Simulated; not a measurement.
# Tl4Sb4S8, PBE: a self-consistent calculation at fixed positions

Program: an electronic-structure code (development build), plane waves with its own PAW datasets. The cell is a slab in vacuum. It was generated, and needn't be a real material.

## Input

Lengths are in Å, energies in eV and positions fractional. Keys for the starting density, mixing and convergence are left out.

```yaml
crystal:
  lattice:
    - [14.985214, 0.0, 0.0]
    - [0.224688, 6.26277, 0.0]
    - [0.0, 0.0, 14.229366]
  atoms:
    - { symbol: Tl, position: [0.643096, 0.514716, 0.032352] }
    - { symbol: Tl, position: [0.286441, 0.435507, 0.042249] }
    - { symbol: Tl, position: [0.838252, 0.00875, 0.098949] }
    - { symbol: Tl, position: [0.849835, 0.716664, 0.324852] }
    - { symbol: Sb, position: [0.041278, 0.528875, 0.18953] }
    - { symbol: Sb, position: [0.653749, 0.261403, 0.253055] }
    - { symbol: Sb, position: [0.234731, 0.877133, 0.264798] }
    - { symbol: Sb, position: [0.496552, 0.901878, 0.199231] }
    - { symbol: S, position: [0.088253, 0.392348, 0.008143] }
    - { symbol: S, position: [0.847213, 0.614138, 0.070999] }
    - { symbol: S, position: [0.040627, 0.90485, 0.176712] }
    - { symbol: S, position: [0.639757, 0.878013, 0.269323] }
    - { symbol: S, position: [0.207801, 0.479268, 0.273003] }
    - { symbol: S, position: [0.480198, 0.239921, 0.177042] }
    - { symbol: S, position: [0.269231, 0.927544, 0.102548] }
    - { symbol: S, position: [0.408126, 0.832227, 0.321421] }
kpoints:
  mp_grid: { grid: [2, 3, 1], shift: [0.5, 0.5, 0.0] }
magnetization:
  spin_polarized: false
scf:
  occupations: { method: fermi_dirac }
  lower_state_search: "off"
hamiltonian:
  pseudopotentials: { kind: paw }
  xc: pbe
basis:
  ecutwfc: 420
```

## Result

- Free energy: -78928.5398 eV per cell, -4933.0337 eV per atom (its zero depends on the PAW datasets)
- Energy extrapolated to zero smearing: -78928.3585 eV per cell
- Valence electrons: 160
- k-points at the start of the run: 3
- Spin: not polarised

Electrons near each atom are the smooth valence density's integral over a sphere (radii in Å: Tl 1.40, Sb 1.40, S 1.32). The spheres may overlap, only waves up to 11 Å⁻¹ are summed, and the values aren't ionic charges.

| Atom | Electrons |
|---|---|
| Tl 1 | 11.10 |
| Tl 2 | 11.10 |
| Tl 3 | 11.19 |
| Tl 4 | 11.08 |
| Sb 5 | 12.91 |
| Sb 6 | 12.93 |
| Sb 7 | 12.94 |
| Sb 8 | 13.52 |
| S 9 | 4.96 |
| S 10 | 5.11 |
| S 11 | 5.20 |
| S 12 | 5.37 |
| S 13 | 5.15 |
| S 14 | 5.41 |
| S 15 | 5.19 |
| S 16 | 5.36 |

Long-wave Fourier components of the smooth valence density, as its integral over the cell times exp(-iG·r), in electrons:

| h k l | d, Å | Re | Im |
|---|---|---|---|
| 1 0 0 | 14.976 | -3.57 | 0.99 |
| 0 0 1 | 14.229 | 54.1 | -114 |
| 1 0 1 | 10.315 | 2.54 | 3.92 |
| 1 0 -1 | 10.315 | 2.14 | -6.04 |
| 2 0 0 | 7.488 | -12.5 | -8.94 |
| 0 0 2 | 7.115 | -39.1 | -37.2 |
| 2 0 1 | 6.626 | -11.9 | -2.78 |
| 2 0 -1 | 6.626 | 3.49 | -7.15 |
| 1 0 2 | 6.426 | 6.28 | 0.27 |
| 1 0 -2 | 6.426 | 8.98 | 6.32 |
| 0 1 0 | 6.263 | -3.82 | 20.0 |
| 1 1 0 | 5.853 | -11.5 | 10.9 |
| 0 1 1 | 5.732 | 5.39 | -18.4 |
| 0 1 -1 | 5.732 | -34.9 | 4.31 |

This state isn't known to be the ground state.
